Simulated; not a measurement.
# O6V4, PBE +U: a self-consistent calculation at fixed positions

Program: an electronic-structure code (development build), plane waves with its own PAW datasets. The cell is strained, with displaced atoms. It was generated, and needn't be a real material.

## Input

Lengths are in Å, energies in eV and positions fractional. Keys for the starting density, mixing and convergence are left out.

```yaml
crystal:
  lattice:
    - [4.20984727, 2.38005939, 0.08437571]
    - [4.28442199, -2.50827662, -0.03223412]
    - [5.47478885, -0.19139653, -4.32576476]
  atoms:
    - { symbol: O, position: [0.18819621, 0.50109849, 0.2490119] }
    - { symbol: O, position: [0.49233498, 0.80670672, 0.25730921] }
    - { symbol: O, position: [0.81218097, 0.49854797, 0.74969869] }
    - { symbol: O, position: [0.49819352, 0.18102112, 0.75632542] }
    - { symbol: O, position: [0.19072762, 0.81671894, 0.74537361] }
    - { symbol: O, position: [0.80745352, 0.19843931, 0.24952767] }
    - { symbol: V, position: [0.76368796, 0.77133366, 0.95667206] }
    - { symbol: V, position: [0.22120343, 0.22166146, 0.55529263] }
    - { symbol: V, position: [0.22797855, 0.22567571, 0.04697805] }
    - { symbol: V, position: [0.77201836, 0.76315043, 0.45895463] }
kpoints:
  mp_grid: { grid: [5, 5, 4], shift: [0.0, 0.5, 0.5] }
magnetization:
  spin_polarized: true
  magnetic_field: -16.35
scf:
  occupations: { method: fermi_dirac, width: 0.0925 }
hamiltonian:
  pseudopotentials: { kind: paw }
  xc: pbe
  hubbard:
    projectors: all-electron-ortho-atomic
    sites: [{ species: V, l: d, u_eff: 5.58 }]
basis:
  ecutwfc: 420
```

## Result

- Free energy: -15027.6964 eV per cell, -1502.7696 eV per atom (its zero depends on the PAW datasets)
- Energy extrapolated to zero smearing: -15027.6964 eV per cell
- Valence electrons: 88
- k-points at the start of the run: 50
- Spin: collinear
- Total spin moment of the cell: about 0.0 μB

Electrons near each atom are the smooth valence density's integral over a sphere (radii in Å: O 0.95, V 1.40). The spheres may overlap, only waves up to 11 Å⁻¹ are summed, and the values aren't ionic charges. The spin moments are the program's own, from other spheres that don't overlap.

| Atom | Electrons | Spin moment, μB |
|---|---|---|
| O 1 | 5.93 | 0.00 |
| O 2 | 5.90 | 0.00 |
| O 3 | 6.01 | 0.00 |
| O 4 | 5.95 | -0.01 |
| O 5 | 6.52 | -0.01 |
| O 6 | 6.38 | 0.00 |
| V 7 | 14.86 | -1.00 |
| V 8 | 15.47 | 0.90 |
| V 9 | 15.05 | 0.99 |
| V 10 | 15.14 | -0.99 |

Long-wave Fourier components of the smooth valence density, as its integral over the cell times exp(-iG·r), in electrons:

| h k l | d, Å | Re | Im |
|---|---|---|---|
| 0 0 1 | 4.355 | -0.04 | 0.60 |
| 0 1 1 | 4.099 | 0.75 | 0.30 |
| 1 1 1 | 4.094 | -0.10 | -0.20 |
| 1 0 1 | 3.900 | -0.81 | 0.06 |
| 1 0 0 | 3.628 | 2.45 | -0.17 |
| 0 1 0 | 3.559 | 2.52 | 0.07 |
| 1 1 2 | 3.478 | -37.2 | 0.20 |
| 1 1 0 | 2.653 | -27.1 | -2.09 |
| 0 1 2 | 2.622 | -10.9 | 0.67 |
| 1 0 2 | 2.493 | -10.8 | -0.17 |
| 1 2 2 | 2.482 | -6.29 | 0.18 |
| 1 -1 0 | 2.441 | 16.3 | -0.40 |
| 2 1 2 | 2.413 | -6.31 | 0.10 |
| 1 0 -1 | 2.284 | -0.88 | -0.15 |

This state isn't known to be the ground state.
